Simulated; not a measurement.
# Cd4As6I2, r2SCAN with spin-orbit coupling: a self-consistent calculation at fixed positions

Program: an electronic-structure code (development build), plane waves with its own PAW datasets. The cell is strained, with displaced atoms. It was generated, and needn't be a real material.

## Input

Lengths are in Å, energies in eV and positions fractional. Keys for the starting density, mixing and convergence are left out.

```yaml
crystal:
  lattice:
    - [4.350506, 4.765922, -0.00371]
    - [4.562382, -4.952224, 0.172206]
    - [1.396583, 0.110842, -7.749293]
  atoms:
    - { symbol: Cd, position: [0.372054, 0.069777, 0.699023] }
    - { symbol: Cd, position: [0.907418, 0.603774, 0.810319] }
    - { symbol: Cd, position: [0.608818, 0.911992, 0.283518] }
    - { symbol: Cd, position: [0.135337, 0.375355, 0.22824] }
    - { symbol: As, position: [0.167297, 0.087461, 0.990049] }
    - { symbol: As, position: [0.907909, 0.856281, 0.438537] }
    - { symbol: As, position: [0.822133, 0.916023, 0.981319] }
    - { symbol: As, position: [0.092017, 0.172474, 0.517486] }
    - { symbol: As, position: [0.789469, 0.224407, 0.749853] }
    - { symbol: As, position: [0.219221, 0.774099, 0.247261] }
    - { symbol: I, position: [0.417112, 0.605671, 0.735139] }
    - { symbol: I, position: [0.624549, 0.380489, 0.235959] }
kpoints:
  mp_grid: { grid: [3, 3, 3], shift: [0.5, 0.5, 0.5] }
magnetization:
  noncollinear: true
  spin_orbit: true
scf:
  occupations: { method: cold, width: 0.2064 }
hamiltonian:
  pseudopotentials: { kind: paw_fr }
  xc: r2scan
basis:
  ecutwfc: 500
```

## Result

- Free energy: -77243.6170 eV per cell, -6436.9681 eV per atom (its zero depends on the PAW datasets)
- Energy extrapolated to zero smearing: -77243.6170 eV per cell
- Valence electrons: 204
- k-points at the start of the run: 14
- Spin: spinor wavefunctions, with every site's spin moment under 0.01 μB

Electrons near each atom are the smooth valence density's integral over a sphere (radii in Å: Cd 1.40, As 1.40, I 1.40). The spheres may overlap, only waves up to 11 Å⁻¹ are summed, and the values aren't ionic charges.

| Atom | Electrons |
|---|---|
| Cd 1 | 18.74 |
| Cd 2 | 18.59 |
| Cd 3 | 18.80 |
| Cd 4 | 18.69 |
| As 5 | 14.01 |
| As 6 | 14.08 |
| As 7 | 14.05 |
| As 8 | 14.12 |
| As 9 | 13.89 |
| As 10 | 13.94 |
| I 11 | 15.08 |
| I 12 | 15.09 |

Long-wave Fourier components of the smooth valence density, as the integral over the cell of the density times exp(-iG·r), in electrons:

| h k l | d, Å | Re | Im |
|---|---|---|---|
| 0 0 1 | 7.771 | 0.80 | -2.92 |
| 0 1 0 | 6.679 | 24.1 | -2.52 |
| 1 0 0 | 6.367 | 18.1 | -1.89 |
| 0 1 1 | 5.327 | 0.14 | 1.67 |
| 1 0 1 | 5.299 | 0.23 | 5.91 |
| 1 -1 0 | 4.854 | 11.3 | 3.65 |
| 0 1 -1 | 4.838 | -11.7 | 3.94 |
| 1 0 -1 | 4.620 | 9.49 | 4.75 |
| 1 1 0 | 4.397 | -14.7 | -4.32 |
| 1 -1 1 | 4.183 | 22.9 | -7.77 |
| 1 1 1 | 4.119 | 14.4 | 4.20 |
| 1 -1 -1 | 4.053 | -23.4 | -3.02 |
| 0 0 2 | 3.885 | -57.4 | 8.39 |
| 1 1 -1 | 3.589 | -15.4 | 1.20 |

This state isn't known to be the ground state.
